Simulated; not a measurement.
# Sb4Os2, PBE +U with spin-orbit coupling: a self-consistent calculation at fixed positions

Program: an electronic-structure code (development build), plane waves with its own PAW datasets. The cell matches entry 1538912 of the Crystallography Open Database, at 1.027 times its volume per atom.

## Input

Lengths are in Å, energies in eV and positions fractional. Keys for the starting density, mixing and convergence are left out.

```yaml
crystal:
  lattice:
    - [5.963874, 0.0, 0.0]
    - [0.0, 6.711376, 0.0]
    - [0.0, 0.0, 3.224043]
  atoms:
    - { symbol: Sb, position: [0.18, 0.36, 0.0] }
    - { symbol: Sb, position: [0.82, 0.64, 0.0] }
    - { symbol: Sb, position: [0.68, 0.14, 0.5] }
    - { symbol: Sb, position: [0.32, 0.86, 0.5] }
    - { symbol: Os, position: [0.0, 0.0, 0.0], spin: 2, spin_axis: [0.0, 0.0, 1.0] }
    - { symbol: Os, position: [0.5, 0.5, 0.5], spin: 2, spin_axis: [0.0, 0.0, 1.0] }
kpoints:
  mp_grid: { grid: [3, 3, 6], shift: [0.5, 0.0, 0.0] }
magnetization:
  noncollinear: true
  spin_orbit: true
scf:
  occupations: { method: gaussian, width: 0.2869 }
hamiltonian:
  pseudopotentials: { kind: paw_fr }
  xc: pbe
  hubbard:
    projectors: all-electron-ortho-atomic
    sites: [{ species: Os, l: d, u_eff: 3.42 }]
basis:
  ecutwfc: 420
```

## Result

- Free energy: -48769.0844 eV per cell, -8128.1807 eV per atom (its zero depends on the PAW datasets)
- Energy extrapolated to zero smearing: -48769.0838 eV per cell
- Valence electrons: 92
- k-points at the start of the run: 16
- Spin: spinor wavefunctions, with every site's spin moment under 0.01 μB

Electrons near each atom are the smooth valence density's integral over a sphere (radii in Å: Sb 1.40, Os 1.40). The spheres may overlap, only waves up to 11 Å⁻¹ are summed, and the values aren't ionic charges.

| Atom | Electrons |
|---|---|
| Sb 1 | 13.27 |
| Sb 2 | 13.27 |
| Sb 3 | 13.27 |
| Sb 4 | 13.27 |
| Os 5 | 15.03 |
| Os 6 | 15.03 |

Eigenvalues of the Hubbard occupation matrices (spin and orbital together):

- Os 5 5d: 0.55 0.55 0.64 0.64 0.72 0.72 0.89 0.89 0.92 0.92
- Os 6 5d: 0.55 0.55 0.64 0.64 0.72 0.72 0.89 0.89 0.92 0.92

Long-wave Fourier components of the smooth valence density, as its integral over the cell times exp(-iG·r), in electrons:

| h k l | d, Å | Re | Im |
|---|---|---|---|
| 1 1 0 | 4.458 | 12.2 | 0.00 |
| 1 -1 0 | 4.458 | 12.2 | 0.00 |
| 0 2 0 | 3.356 | 13.0 | 0.00 |
| 2 0 0 | 2.982 | -4.36 | 0.00 |
| 1 2 0 | 2.925 | 30.6 | 0.00 |
| 1 -2 0 | 2.925 | -30.6 | 0.00 |
| 0 1 1 | 2.906 | -4.30 | 0.00 |
| 0 1 -1 | 2.906 | -4.30 | 0.00 |
| 1 0 1 | 2.836 | 31.8 | 0.00 |
| 1 0 -1 | 2.836 | 31.8 | 0.00 |
| 2 1 0 | 2.725 | -19.4 | 0.00 |
| 2 -1 0 | 2.725 | 19.4 | 0.00 |
| 1 1 1 | 2.612 | -21.8 | 0.00 |
| 1 1 -1 | 2.612 | -21.8 | 0.00 |

This state isn't known to be the ground state.
